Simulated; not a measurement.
# Sn2Br4Se4, a composed functional: a self-consistent calculation at fixed positions

Program: an electronic-structure code (development build), plane waves with its own PAW datasets. The cell is a known structure type with other elements put in, at an estimated volume. It was generated, and needn't be a real material.

## Input

Lengths are in Å, energies in eV and positions fractional. Keys for the starting density, mixing and convergence are left out.

```yaml
crystal:
  lattice:
    - [6.883439, 0.0, 0.0]
    - [-3.426775, 6.007777, 0.0]
    - [-2.804487, 1.700008, 6.876286]
  atoms:
    - { symbol: Sn, position: [0.2534, 0.1276, 0.0003] }
    - { symbol: Sn, position: [0.7466, 0.8724, 0.9997] }
    - { symbol: Br, position: [0.6519, 0.2339, 0.2301] }
    - { symbol: Br, position: [0.3481, 0.7661, 0.7699] }
    - { symbol: Br, position: [0.5222, 0.3506, 0.77] }
    - { symbol: Br, position: [0.4778, 0.6494, 0.23] }
    - { symbol: Se, position: [0.0388, 0.7822, 0.1332] }
    - { symbol: Se, position: [0.9612, 0.2178, 0.8668] }
    - { symbol: Se, position: [0.0907, 0.1692, 0.3254] }
    - { symbol: Se, position: [0.9093, 0.8308, 0.6746] }
kpoints:
  mp_grid: { grid: [2, 2, 2], shift: [0, 0, 0] }
magnetization:
  spin_polarized: false
scf:
  occupations: { method: fermi_dirac, width: 0.1484 }
hamiltonian:
  pseudopotentials: { kind: paw }
  xc:
    exchange: pbe
    correlation: pbe
    exx: { coeff: 0.396, omega: 0.325 }
basis:
  ecutwfc: 420
```

## Result

The hybrid ran on the mesh above. Its free energy and density were then corrected to a 3×3×3 mesh, by adding the change that a PBE run showed between the two meshes.

- Free energy: -45084.6114 eV per cell, -4508.4611 eV per atom (its zero depends on the PAW datasets)
- Valence electrons: 120
- k-points at the start of the run: 8
- Spin: not polarised

Electrons near each atom are the smooth valence density's integral over a sphere (radii in Å: Sn 1.40, Br 1.40, Se 1.40). The spheres may overlap, only waves up to 11 Å⁻¹ are summed, and the values aren't ionic charges.

| Atom | Electrons |
|---|---|
| Sn 1 | 12.83 |
| Sn 2 | 12.83 |
| Br 3 | 6.08 |
| Br 4 | 6.08 |
| Br 5 | 6.11 |
| Br 6 | 6.11 |
| Se 7 | 15.62 |
| Se 8 | 15.62 |
| Se 9 | 14.59 |
| Se 10 | 14.59 |

Long-wave Fourier components of the smooth valence density, as its integral over the cell times exp(-iG·r), in electrons:

| h k l | d, Å | Re | Im |
|---|---|---|---|
| 0 0 1 | 6.876 | 33.5 | 0.00 |
| 0 1 0 | 5.832 | 30.3 | 0.00 |
| 1 0 0 | 5.825 | 33.5 | 0.00 |
| 1 -1 -1 | 5.557 | 8.44 | 0.00 |
| 1 -1 0 | 5.386 | 35.0 | 0.00 |
| 0 1 1 | 5.091 | 9.07 | 0.00 |
| 1 0 -1 | 5.041 | 16.1 | 0.00 |
| 1 0 1 | 4.019 | -5.95 | 0.00 |
| 0 1 -1 | 3.999 | 13.7 | 0.00 |
| 1 -1 -2 | 3.712 | 36.7 | 0.00 |
| 1 -1 1 | 3.561 | -2.68 | 0.00 |
| 1 1 0 | 3.465 | 6.18 | 0.00 |
| 1 -2 -1 | 3.446 | -2.02 | 0.00 |
| 0 0 2 | 3.438 | -11.8 | 0.00 |

This state isn't known to be the ground state.
